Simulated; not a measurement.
# C6Sc2Al6, a composed functional: a self-consistent calculation at fixed positions

Program: an electronic-structure code (development build), plane waves with its own PAW datasets. The cell is disordered. It was generated, and needn't be a real material.

## Input

Lengths are in Å, energies in eV and positions fractional. Keys for the starting density, mixing and convergence are left out.

```yaml
crystal:
  lattice:
    - [6.149969, 0.076442, -0.062013]
    - [-0.24123, 4.876553, 0.328185]
    - [0.89242, -0.705429, 5.580468]
  atoms:
    - { symbol: C, position: [0.814635, 0.243781, 0.772986] }
    - { symbol: C, position: [0.278099, 0.508501, 0.141684] }
    - { symbol: C, position: [0.486331, 0.754712, 0.306658] }
    - { symbol: C, position: [0.05275, 0.033418, 0.659336] }
    - { symbol: C, position: [0.734094, 0.552501, 0.31611] }
    - { symbol: C, position: [0.59383, 0.480299, 0.614157] }
    - { symbol: Sc, position: [0.405664, 0.012446, 0.949029] }
    - { symbol: Sc, position: [0.150069, 0.525619, 0.758185] }
    - { symbol: Al, position: [0.711328, 0.995717, 0.488346] }
    - { symbol: Al, position: [0.827187, 0.947951, 0.026528] }
    - { symbol: Al, position: [0.611311, 0.532046, 0.985045] }
    - { symbol: Al, position: [0.041347, 0.745138, 0.365347] }
    - { symbol: Al, position: [0.396372, 0.2274, 0.403305] }
    - { symbol: Al, position: [0.035151, 0.222844, 0.286298] }
kpoints:
  mp_grid: { grid: [3, 4, 3], shift: [0.0, 0.0, 0.0] }
magnetization:
  spin_polarized: false
scf:
  occupations: { method: tetrahedron }
  lower_state_search: "off"
hamiltonian:
  pseudopotentials: { kind: paw }
  xc: { exchange: { rpbe: 0.86, rpw86: 0.14 }, correlation: vwn5 }
basis:
  ecutwfc: 420
```

## Result

- Free energy: -9188.9888 eV per cell, -656.3563 eV per atom (its zero depends on the PAW datasets)
- Valence electrons: 64
- k-points at the start of the run: 19
- Spin: not polarised

Electrons near each atom are the smooth valence density's integral over a sphere (radii in Å: C 1.06, Sc 1.40, Al 1.40). The spheres may overlap, only waves up to 11 Å⁻¹ are summed, and the values aren't ionic charges.

| Atom | Electrons |
|---|---|
| C 1 | 3.78 |
| C 2 | 3.78 |
| C 3 | 3.68 |
| C 4 | 3.67 |
| C 5 | 3.78 |
| C 6 | 3.60 |
| Sc 7 | 9.73 |
| Sc 8 | 9.67 |
| Al 9 | 2.72 |
| Al 10 | 2.52 |
| Al 11 | 2.86 |
| Al 12 | 2.75 |
| Al 13 | 2.50 |
| Al 14 | 2.74 |

Long-wave Fourier components of the smooth valence density, as its integral over the cell times exp(-iG·r), in electrons:

| h k l | d, Å | Re | Im |
|---|---|---|---|
| 1 0 0 | 6.083 | -3.63 | -6.12 |
| 0 0 1 | 5.624 | 3.47 | 6.75 |
| 0 1 0 | 4.881 | -4.01 | 0.12 |
| 1 0 1 | 4.460 | -1.07 | 0.09 |
| 1 0 -1 | 3.863 | -8.93 | -12.3 |
| 1 -1 0 | 3.861 | -5.49 | 3.10 |
| 1 1 0 | 3.755 | -2.20 | -1.67 |
| 0 1 1 | 3.580 | 10.5 | -1.19 |
| 1 -1 1 | 3.412 | -8.66 | -7.12 |
| 1 1 1 | 3.185 | -11.2 | 1.78 |
| 1 1 -1 | 3.065 | -2.16 | -0.02 |
| 2 0 0 | 3.042 | -0.36 | -1.70 |
| 1 -1 -1 | 2.995 | -6.17 | 5.83 |
| 2 0 1 | 2.852 | 4.19 | 8.47 |

This state isn't known to be the ground state.
